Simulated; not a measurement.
# LuCu5, LDA: a self-consistent calculation at fixed positions

Program: an electronic-structure code (development build), plane waves with its own PAW datasets. The cell matches entry 1524585 of the Crystallography Open Database, at 0.999 times its volume per atom.

## Input

Lengths are in Å, energies in eV and positions fractional. Keys for the starting density, mixing and convergence are left out.

```yaml
crystal:
  lattice:
    - [0.0, 3.483416, 3.483416]
    - [3.483416, 0.0, 3.483416]
    - [3.483416, 3.483416, 0.0]
  atoms:
    - { symbol: Lu, position: [0.0, 0.0, 0.0] }
    - { symbol: Cu, position: [0.625, 0.625, 0.625] }
    - { symbol: Cu, position: [0.125, 0.625, 0.625] }
    - { symbol: Cu, position: [0.625, 0.625, 0.125] }
    - { symbol: Cu, position: [0.625, 0.125, 0.625] }
    - { symbol: Cu, position: [0.25, 0.25, 0.25] }
kpoints:
  mp_grid: { grid: [5, 5, 5], shift: [0.0, 0.0, 0.0] }
magnetization:
  spin_polarized: false
scf:
  occupations: { method: fermi_dirac }
  lower_state_search: "off"
hamiltonian:
  pseudopotentials: { kind: paw }
  xc: lda
basis:
  ecutwfc: 420
```

## Result

- Free energy: -47272.4463 eV per cell, -7878.7411 eV per atom (its zero depends on the PAW datasets)
- Energy extrapolated to zero smearing: -47272.3572 eV per cell
- Valence electrons: 120
- k-points at the start of the run: 10
- Spin: not polarised

Electrons near each atom are the smooth valence density's integral over a sphere (radii in Å: Lu 1.40, Cu 1.40). The spheres may overlap, only waves up to 11 Å⁻¹ are summed, and the values aren't ionic charges.

| Atom | Electrons |
|---|---|
| Lu 1 | 22.79 |
| Cu 2 | 18.86 |
| Cu 3 | 18.86 |
| Cu 4 | 18.86 |
| Cu 5 | 18.86 |
| Cu 6 | 18.23 |

Long-wave Fourier components of the smooth valence density, as its integral over the cell times exp(-iG·r), in electrons:

| h k l | d, Å | Re | Im |
|---|---|---|---|
| 0 1 0 | 4.022 | -3.14 | 6.72 |
| 1 0 0 | 4.022 | -3.14 | 6.72 |
| 0 0 1 | 4.022 | -3.14 | 6.72 |
| 1 1 1 | 4.022 | -3.14 | -6.72 |
| 0 1 1 | 3.483 | 3.09 | 0.00 |
| 1 0 1 | 3.483 | 3.09 | 0.00 |
| 1 1 0 | 3.483 | 3.09 | 0.00 |
| 0 1 -1 | 2.463 | 28.2 | 0.00 |
| 1 0 -1 | 2.463 | 28.2 | 0.00 |
| 1 -1 0 | 2.463 | 28.2 | 0.00 |
| 1 2 1 | 2.463 | 28.2 | 0.00 |
| 2 1 1 | 2.463 | 28.2 | 0.00 |
| 1 1 2 | 2.463 | 28.2 | 0.00 |
| 0 2 1 | 2.101 | 29.8 | 28.4 |

This state isn't known to be the ground state.
